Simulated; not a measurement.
# C2Tm, r2SCAN: a self-consistent calculation at fixed positions

Program: an electronic-structure code (development build), plane waves with its own PAW datasets. The cell is a known structure type with other elements put in, then strained and with its atoms displaced. It was generated, and needn't be a real material.

## Input

Lengths are in Å, energies in eV and positions fractional. Keys for the starting density, mixing and convergence are left out.

```yaml
crystal:
  lattice:
    - [0.017676, 3.496552, -0.020943]
    - [3.562417, 0.017676, 0.011325]
    - [1.780492, 1.774782, -2.95911]
  atoms:
    - { symbol: C, position: [0.391239, 0.404062, 0.209862] }
    - { symbol: C, position: [0.599326, 0.600718, 0.78811] }
    - { symbol: Tm, position: [0.998204, 0.998213, 0.00655] }
kpoints:
  mp_grid: { grid: [6, 6, 6], shift: [0.0, 0.0, 0.0] }
magnetization:
  spin_polarized: false
scf:
  occupations: { method: tetrahedron }
  lower_state_search: standard
hamiltonian:
  pseudopotentials: { kind: paw }
  xc: r2scan
basis:
  ecutwfc: 500
```

## Result

- Free energy: -13425.8106 eV per cell, -4475.2702 eV per atom (its zero depends on the PAW datasets)
- Valence electrons: 31
- k-points at the start of the run: 112
- Spin: not polarised

Electrons near each atom are the smooth valence density's integral over a sphere (radii in Å: C 1.06, Tm 1.40). The spheres may overlap, only waves up to 11 Å⁻¹ are summed, and the values aren't ionic charges.

| Atom | Electrons |
|---|---|
| C 1 | 4.41 |
| C 2 | 4.42 |
| Tm 3 | 21.06 |

Long-wave Fourier components of the smooth valence density, as the integral over the cell of the density times exp(-iG·r), in electrons:

| h k l | d, Å | Re | Im |
|---|---|---|---|
| 0 1 0 | 3.059 | 12.0 | 0.24 |
| 0 1 1 | 3.042 | 12.2 | -0.45 |
| 1 0 1 | 3.025 | 12.1 | -0.61 |
| 1 0 0 | 2.993 | 12.0 | 0.06 |
| 0 0 1 | 2.954 | 16.5 | -0.64 |
| 1 1 1 | 2.508 | 18.0 | -0.18 |
| 1 -1 0 | 2.483 | 17.8 | 0.17 |
| 1 1 2 | 1.916 | 11.5 | -0.65 |
| 1 -1 1 | 1.913 | 11.7 | -0.42 |
| 1 1 0 | 1.908 | 11.7 | 0.25 |
| 1 -1 -1 | 1.889 | 11.4 | 0.46 |
| 0 2 1 | 1.781 | 12.1 | -0.24 |
| 2 0 1 | 1.748 | 11.8 | -0.07 |
| 0 1 -1 | 1.728 | 10.3 | 0.50 |

This state isn't known to be the ground state. Spin polarisation was switched off, and a magnetic state may lie much lower.
